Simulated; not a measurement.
# Mn2F11K4Na2, LDA: a self-consistent calculation at fixed positions

Program: an electronic-structure code (development build), plane waves with its own PAW datasets. The cell is a crystal's, with a point defect. It was generated, and needn't be a real material.

## Input

Lengths are in Å, energies in eV and positions fractional. Keys for the starting density, mixing and convergence are left out.

```yaml
crystal:
  lattice:
    - [-7.785351, 4.106175, 4.330301]
    - [3.835968, 0.020875, 4.196011]
    - [3.998994, 4.460963, -0.142151]
  atoms:
    - { symbol: Mn, position: [0.018716, 0.998355, 0.012341] }
    - { symbol: Mn, position: [0.492648, 0.471686, 0.520287] }
    - { symbol: F, position: [0.875457, 0.090395, 0.138112] }
    - { symbol: F, position: [0.120638, 0.902465, 0.345832] }
    - { symbol: F, position: [0.612058, 0.3447, 0.857831] }
    - { symbol: F, position: [0.10594, 0.882318, 0.865034] }
    - { symbol: F, position: [0.628443, 0.442891, 0.389337] }
    - { symbol: F, position: [0.384022, 0.586005, 0.187558] }
    - { symbol: F, position: [0.897654, 0.074951, 0.683339] }
    - { symbol: F, position: [0.131981, 0.382597, 0.880428] }
    - { symbol: F, position: [0.621373, 0.796483, 0.425435] }
    - { symbol: F, position: [0.406439, 0.156434, 0.600611] }
    - { symbol: F, position: [0.880173, 0.641651, 0.141719] }
    - { symbol: K, position: [0.128336, 0.366322, 0.355477] }
    - { symbol: K, position: [0.627022, 0.890539, 0.873616] }
    - { symbol: K, position: [0.371638, 0.128887, 0.123379] }
    - { symbol: K, position: [0.868531, 0.647221, 0.608076] }
    - { symbol: Na, position: [0.251349, 0.746722, 0.739341] }
    - { symbol: Na, position: [0.756624, 0.267032, 0.243872] }
kpoints:
  mp_grid: { grid: [2, 4, 4], shift: [0.0, 0.5, 0.0] }
magnetization:
  spin_polarized: false
scf:
  occupations: { method: cold, width: 0.0709 }
  lower_state_search: "off"
hamiltonian:
  pseudopotentials: { kind: paw }
  xc: lda
basis:
  ecutwfc: 420
```

## Result

- Free energy: -25344.7435 eV per cell, -1333.9339 eV per atom (its zero depends on the PAW datasets)
- Energy extrapolated to zero smearing: -25344.7319 eV per cell
- Valence electrons: 161
- k-points at the start of the run: 16
- Spin: not polarised

Electrons near each atom are the smooth valence density's integral over a sphere (radii in Å: Mn 1.40, F 0.96, K 1.40, Na 1.40). The spheres may overlap, only waves up to 11 Å⁻¹ are summed, and the values aren't ionic charges.

| Atom | Electrons |
|---|---|
| Mn 1 | 15.34 |
| Mn 2 | 15.96 |
| F 3 | 6.68 |
| F 4 | 6.69 |
| F 5 | 6.66 |
| F 6 | 6.75 |
| F 7 | 6.73 |
| F 8 | 6.67 |
| F 9 | 6.66 |
| F 10 | 6.65 |
| F 11 | 6.68 |
| F 12 | 6.76 |
| F 13 | 6.65 |
| K 14 | 7.81 |
| K 15 | 7.82 |
| K 16 | 7.81 |
| K 17 | 7.84 |
| Na 18 | 8.49 |
| Na 19 | 8.57 |

Long-wave Fourier components of the smooth valence density, as its integral over the cell times exp(-iG·r), in electrons:

| h k l | d, Å | Re | Im |
|---|---|---|---|
| 1 0 0 | 9.476 | 4.77 | 3.35 |
| 0 0 1 | 5.328 | 1.57 | -4.89 |
| 0 1 0 | 5.078 | 3.18 | -3.40 |
| 1 0 -1 | 4.990 | 19.5 | -3.33 |
| 1 -1 -1 | 4.785 | -7.77 | 9.69 |
| 0 1 1 | 4.773 | 18.2 | 5.25 |
| 2 0 0 | 4.738 | 15.8 | -7.98 |
| 1 -1 0 | 4.727 | 24.6 | -10.8 |
| 1 0 1 | 4.362 | 33.2 | -4.98 |
| 1 1 0 | 4.261 | 31.8 | 4.34 |
| 2 -1 -1 | 3.901 | 44.3 | -9.46 |
| 1 1 1 | 3.881 | -3.31 | 0.01 |
| 2 0 -1 | 3.853 | -9.17 | -3.89 |
| 2 -1 0 | 3.701 | 0.02 | 5.98 |

This state isn't known to be the ground state.
